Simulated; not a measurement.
# InCs2Ge6Na, PBE: a self-consistent calculation at fixed positions

Program: an electronic-structure code (development build), plane waves with its own PAW datasets. The cell is a known structure type with other elements put in, then strained and with its atoms displaced. It was generated, and needn't be a real material.

## Input

Lengths are in Å, energies in eV and positions fractional. Keys for the starting density, mixing and convergence are left out.

```yaml
crystal:
  lattice:
    - [0.017589, 4.853393, 4.819436]
    - [4.880788, -0.017733, 4.854758]
    - [4.893748, 4.901674, -0.030692]
  atoms:
    - { symbol: In, position: [0.504391, 0.473488, 0.515626] }
    - { symbol: Cs, position: [0.282374, 0.279079, 0.221142] }
    - { symbol: Cs, position: [0.767342, 0.744418, 0.756537] }
    - { symbol: Ge, position: [0.707088, 0.262446, 0.272593] }
    - { symbol: Ge, position: [0.269745, 0.755232, 0.270329] }
    - { symbol: Ge, position: [0.257909, 0.734403, 0.73087] }
    - { symbol: Ge, position: [0.753292, 0.24083, 0.736115] }
    - { symbol: Ge, position: [0.254248, 0.274247, 0.727962] }
    - { symbol: Ge, position: [0.761266, 0.760888, 0.252659] }
    - { symbol: Na, position: [0.997631, 0.014895, 0.974475] }
kpoints:
  mp_grid: { grid: [3, 3, 3], shift: [0.0, 0.5, 0.5] }
magnetization:
  spin_polarized: false
scf:
  occupations: { method: gaussian, width: 0.0279 }
  lower_state_search: "off"
hamiltonian:
  pseudopotentials: { kind: paw }
  xc: pbe
basis:
  ecutwfc: 420
```

## Result

- Free energy: -44183.9468 eV per cell, -4418.3947 eV per atom (its zero depends on the PAW datasets)
- Energy extrapolated to zero smearing: -44183.9453 eV per cell
- Valence electrons: 124
- k-points at the start of the run: 14
- Spin: not polarised

Electrons near each atom are the smooth valence density's integral over a sphere (radii in Å: In 1.40, Cs 1.40, Ge 1.40, Na 1.40). The spheres may overlap, only waves up to 11 Å⁻¹ are summed, and the values aren't ionic charges.

| Atom | Electrons |
|---|---|
| In 1 | 12.59 |
| Cs 2 | 6.76 |
| Cs 3 | 6.77 |
| Ge 4 | 12.98 |
| Ge 5 | 12.81 |
| Ge 6 | 12.87 |
| Ge 7 | 12.89 |
| Ge 8 | 13.05 |
| Ge 9 | 12.65 |
| Na 10 | 8.92 |

Long-wave Fourier components of the smooth valence density, as its integral over the cell times exp(-iG·r), in electrons:

| h k l | d, Å | Re | Im |
|---|---|---|---|
| 0 0 1 | 5.661 | -9.24 | 2.45 |
| 0 1 0 | 5.642 | -6.14 | -2.37 |
| 1 1 1 | 5.614 | -7.27 | 0.24 |
| 1 0 0 | 5.587 | -7.97 | 0.17 |
| 1 0 1 | 4.886 | 30.3 | 5.90 |
| 0 1 1 | 4.878 | 30.5 | -0.07 |
| 1 1 0 | 4.852 | 30.5 | 8.54 |
| 0 1 -1 | 3.466 | 2.09 | 2.65 |
| 1 1 2 | 3.463 | 3.41 | -0.24 |
| 1 2 1 | 3.442 | 1.90 | 0.44 |
| 1 -1 0 | 3.442 | 2.75 | -0.42 |
| 1 0 -1 | 3.438 | 2.95 | -3.29 |
| 2 1 1 | 3.420 | 2.41 | 9.04 |
| 1 0 2 | 2.960 | -2.36 | 2.91 |

This state isn't known to be the ground state.
